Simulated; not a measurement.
# YbS2Rb, LDA with spin-orbit coupling: a self-consistent calculation at fixed positions

Program: an electronic-structure code (development build), plane waves with its own PAW datasets. The cell matches entry 4030789 of the Crystallography Open Database, at 0.985 times its volume per atom.

## Input

Lengths are in Å, energies in eV and positions fractional. Keys for the starting density, mixing and convergence are left out.

```yaml
crystal:
  lattice:
    - [1.985146, 3.438366, 0.0]
    - [-1.985146, 3.438366, 0.0]
    - [0.0, -2.292244, 7.53304]
  atoms:
    - { symbol: Yb, position: [0.5, 0.5, 0.5] }
    - { symbol: S, position: [0.2308, 0.2308, 0.6924] }
    - { symbol: S, position: [0.7692, 0.7692, 0.3076] }
    - { symbol: Rb, position: [0.0, 0.0, 0.0] }
kpoints:
  mp_grid: { grid: [5, 5, 3], shift: [0.0, 0.0, 0.5] }
magnetization:
  noncollinear: true
  spin_orbit: true
scf:
  occupations: { method: fermi_dirac }
hamiltonian:
  pseudopotentials: { kind: paw_fr }
  xc: lda
basis:
  ecutwfc: 420
```

## Result

- Free energy: -18493.1587 eV per cell, -4623.2897 eV per atom (its zero depends on the PAW datasets)
- Energy extrapolated to zero smearing: -18493.0546 eV per cell
- Valence electrons: 45
- k-points at the start of the run: 24
- Spin: spinor wavefunctions, with every site's spin moment under 0.01 μB

Electrons near each atom are the smooth valence density's integral over a sphere (radii in Å: Yb 1.40, S 1.32, Rb 1.40). The spheres may overlap, only waves up to 11 Å⁻¹ are summed, and the values aren't ionic charges.

| Atom | Electrons |
|---|---|
| Yb 1 | 22.02 |
| S 2 | 5.34 |
| S 3 | 5.34 |
| Rb 4 | 7.48 |

Long-wave Fourier components of the smooth valence density, as the integral over the cell of the density times exp(-iG·r), in electrons:

| h k l | d, Å | Re | Im |
|---|---|---|---|
| 0 0 1 | 7.533 | -18.3 | 0.00 |
| 0 0 2 | 3.767 | 18.1 | 0.00 |
| 1 1 -1 | 3.399 | -11.8 | 0.00 |
| 0 1 0 | 3.399 | -11.8 | 0.00 |
| 1 0 0 | 3.399 | -11.8 | 0.00 |
| 1 1 0 | 3.289 | 15.9 | 0.00 |
| 0 1 -1 | 3.289 | 15.9 | 0.00 |
| 1 0 -1 | 3.289 | 15.9 | 0.00 |
| 1 1 -2 | 2.937 | 24.7 | 0.00 |
| 0 1 1 | 2.937 | 24.7 | 0.00 |
| 1 0 1 | 2.937 | 24.7 | 0.00 |
| 0 1 -2 | 2.736 | -9.25 | 0.00 |
| 1 0 -2 | 2.736 | -9.25 | 0.00 |
| 1 1 1 | 2.736 | -9.25 | 0.00 |

This state isn't known to be the ground state.
